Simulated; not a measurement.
# TaSe2, a composed functional: a self-consistent calculation at fixed positions

Program: an electronic-structure code (development build), plane waves with its own PAW datasets. The cell is a known structure type with other elements put in, at an estimated volume. It was generated, and needn't be a real material.

## Input

Lengths are in Å, energies in eV and positions fractional. Keys for the starting density, mixing and convergence are left out.

```yaml
crystal:
  lattice:
    - [3.497828, 0.0, 0.0]
    - [-1.748914, 3.029213, 0.0]
    - [0.0, 0.0, 6.118589]
  atoms:
    - { symbol: Ta, position: [0.0, 0.0, 0.0] }
    - { symbol: Se, position: [0.3333, 0.6667, 0.25] }
    - { symbol: Se, position: [0.6667, 0.3333, 0.75] }
kpoints:
  mp_grid: { grid: [6, 6, 3], shift: [0.0, 0.0, 0.5] }
magnetization:
  spin_polarized: false
scf:
  occupations: { method: fermi_dirac }
  lower_state_search: "off"
hamiltonian:
  pseudopotentials: { kind: paw }
  xc:
    exchange: { pbe: { weight: 1.0, kappa: 0.688, mu: 0.1383 } }
    correlation: pbe
basis:
  ecutwfc: 420
```

## Result

- Free energy: -20665.3125 eV per cell, -6888.4375 eV per atom (its zero depends on the PAW datasets)
- Energy extrapolated to zero smearing: -20665.2802 eV per cell
- Valence electrons: 45
- k-points at the start of the run: 34
- Spin: not polarised

Electrons near each atom are the smooth valence density's integral over a sphere (radii in Å: Ta 1.40, Se 1.40). The spheres may overlap, only waves up to 11 Å⁻¹ are summed, and the values aren't ionic charges.

| Atom | Electrons |
|---|---|
| Ta 1 | 11.40 |
| Se 2 | 15.26 |
| Se 3 | 15.26 |

Long-wave Fourier components of the smooth valence density, as its integral over the cell times exp(-iG·r), in electrons:

| h k l | d, Å | Re | Im |
|---|---|---|---|
| 0 0 1 | 6.119 | 10.7 | 0.00 |
| 0 0 2 | 3.059 | -15.4 | 0.00 |
| 1 0 0 | 3.029 | -4.32 | 0.00 |
| 0 1 0 | 3.029 | -4.32 | 0.00 |
| 1 -1 0 | 3.029 | -4.34 | 0.00 |
| 1 0 1 | 2.715 | -11.9 | 0.00 |
| 1 0 -1 | 2.715 | 23.3 | 0.00 |
| 0 1 1 | 2.715 | 23.3 | 0.00 |
| 0 1 -1 | 2.715 | -11.9 | 0.00 |
| 1 -1 1 | 2.715 | 23.3 | 0.00 |
| 1 -1 -1 | 2.715 | -11.9 | 0.00 |
| 0 1 2 | 2.152 | 12.3 | 0.00 |
| 0 1 -2 | 2.152 | 12.3 | 0.00 |
| 1 0 2 | 2.152 | 12.3 | 0.00 |

This state isn't known to be the ground state.
